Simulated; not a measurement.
# Fe4Sb4S4, PBE: a self-consistent calculation at fixed positions

Program: an electronic-structure code (development build), plane waves with its own PAW datasets. The cell matches entry 9000017 of the Crystallography Open Database, at 1.045 times its volume per atom.

## Input

Lengths are in Å, energies in eV and positions fractional. Keys for the starting density, mixing and convergence are left out.

```yaml
crystal:
  lattice:
    - [6.109685, 0.0, 0.0]
    - [0.0, 6.018344, 0.0]
    - [2.301575, 0.0, 5.659598]
  atoms:
    - { symbol: Fe, position: [0.7, 0.015, 0.3] }
    - { symbol: Fe, position: [0.3, 0.515, 0.2] }
    - { symbol: Fe, position: [0.3, 0.985, 0.7] }
    - { symbol: Fe, position: [0.7, 0.485, 0.8] }
    - { symbol: Sb, position: [0.149, 0.131, 0.132] }
    - { symbol: Sb, position: [0.851, 0.631, 0.368] }
    - { symbol: Sb, position: [0.851, 0.869, 0.868] }
    - { symbol: Sb, position: [0.149, 0.369, 0.632] }
    - { symbol: S, position: [0.644, 0.145, 0.667] }
    - { symbol: S, position: [0.356, 0.645, 0.833] }
    - { symbol: S, position: [0.356, 0.855, 0.333] }
    - { symbol: S, position: [0.644, 0.355, 0.167] }
kpoints:
  mp_grid: { grid: [3, 3, 3], shift: [0.0, 0.0, 0.0] }
magnetization:
  spin_polarized: false
scf:
  occupations: { method: gaussian, width: 0.1113 }
  lower_state_search: "off"
hamiltonian:
  pseudopotentials: { kind: paw }
  xc: pbe
basis:
  ecutwfc: 420
```

## Result

- Free energy: -47472.3552 eV per cell, -3956.0296 eV per atom (its zero depends on the PAW datasets)
- Energy extrapolated to zero smearing: -47472.3552 eV per cell
- Valence electrons: 148
- k-points at the start of the run: 10
- Spin: not polarised

Electrons near each atom are the smooth valence density's integral over a sphere (radii in Å: Fe 1.40, Sb 1.40, S 1.32). The spheres may overlap, only waves up to 11 Å⁻¹ are summed, and the values aren't ionic charges.

| Atom | Electrons |
|---|---|
| Fe 1 | 16.18 |
| Fe 2 | 16.18 |
| Fe 3 | 16.18 |
| Fe 4 | 16.18 |
| Sb 5 | 13.14 |
| Sb 6 | 13.14 |
| Sb 7 | 13.14 |
| Sb 8 | 13.14 |
| S 9 | 5.48 |
| S 10 | 5.48 |
| S 11 | 5.48 |
| S 12 | 5.48 |

Long-wave Fourier components of the smooth valence density, as its integral over the cell times exp(-iG·r), in electrons:

| h k l | d, Å | Re | Im |
|---|---|---|---|
| 1 0 0 | 5.660 | 0.31 | 0.00 |
| 0 1 1 | 4.123 | -0.78 | 0.00 |
| 0 1 -1 | 4.123 | -0.78 | 0.00 |
| 1 1 0 | 4.123 | -11.7 | 0.00 |
| 1 -1 0 | 4.123 | 11.7 | 0.00 |
| 1 1 1 | 3.877 | 42.8 | 0.00 |
| 1 -1 1 | 3.877 | 42.8 | 0.00 |
| 1 0 2 | 3.028 | -34.3 | 0.00 |
| 0 2 0 | 3.009 | 40.0 | 0.00 |
| 1 1 -1 | 2.967 | -7.07 | 0.00 |
| 1 -1 -1 | 2.967 | -7.07 | 0.00 |
| 0 0 2 | 2.830 | -43.7 | 0.00 |
| 2 0 0 | 2.830 | -48.2 | 0.00 |
| 1 1 2 | 2.705 | -15.2 | 0.00 |

This state isn't known to be the ground state.
